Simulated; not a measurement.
# RuCl2, r2SCAN with spin-orbit coupling: a self-consistent calculation at fixed positions

Program: an electronic-structure code (development build), plane waves with its own PAW datasets. The cell is a known structure type with other elements put in, at an estimated volume. It was generated, and needn't be a real material.

## Input

Lengths are in Å, energies in eV and positions fractional. Keys for the starting density, mixing and convergence are left out.

```yaml
crystal:
  lattice:
    - [1.793492, 3.106417, 0.0]
    - [-1.793492, 3.106417, 0.0]
    - [0.0, 0.0, 5.935652]
  atoms:
    - { symbol: Ru, position: [0.0, 0.0, 0.0] }
    - { symbol: Cl, position: [0.33333, 0.33334, 0.25] }
    - { symbol: Cl, position: [0.66667, 0.66666, 0.75] }
kpoints:
  mp_grid: { grid: [6, 6, 3], shift: [0.0, 0.0, 0.0] }
magnetization:
  noncollinear: true
  spin_orbit: true
scf:
  occupations: { method: cold, width: 0.162 }
hamiltonian:
  pseudopotentials: { kind: paw_fr }
  xc: r2scan
basis:
  ecutwfc: 500
```

## Result

- Free energy: -8051.7728 eV per cell, -2683.9243 eV per atom (its zero depends on the PAW datasets)
- Energy extrapolated to zero smearing: -8051.7728 eV per cell
- Valence electrons: 30
- k-points at the start of the run: 17
- Spin: spinor wavefunctions, with every site's spin moment under 0.01 μB

Electrons near each atom are the smooth valence density's integral over a sphere (radii in Å: Ru 1.40, Cl 1.28). The spheres may overlap, only waves up to 11 Å⁻¹ are summed, and the values aren't ionic charges.

| Atom | Electrons |
|---|---|
| Ru 1 | 14.77 |
| Cl 2 | 6.20 |
| Cl 3 | 6.20 |

Long-wave Fourier components of the smooth valence density, as its integral over the cell times exp(-iG·r), in electrons:

| h k l | d, Å | Re | Im |
|---|---|---|---|
| 0 0 1 | 5.936 | 13.8 | 0.00 |
| 1 0 0 | 3.106 | 6.29 | 0.00 |
| 0 1 0 | 3.106 | 6.29 | 0.00 |
| 1 1 0 | 3.106 | 6.29 | 0.00 |
| 0 0 2 | 2.968 | 2.78 | 0.00 |
| 0 1 1 | 2.752 | 3.62 | 0.00 |
| 0 1 -1 | 2.752 | 14.1 | 0.00 |
| 1 0 1 | 2.752 | 3.62 | 0.00 |
| 1 0 -1 | 2.752 | 14.1 | 0.00 |
| 1 1 1 | 2.752 | 14.1 | 0.00 |
| 1 1 -1 | 2.752 | 3.62 | 0.00 |
| 0 1 2 | 2.146 | 8.24 | 0.00 |
| 0 1 -2 | 2.146 | 8.20 | 0.00 |
| 1 0 2 | 2.146 | 8.24 | 0.00 |

This state isn't known to be the ground state.
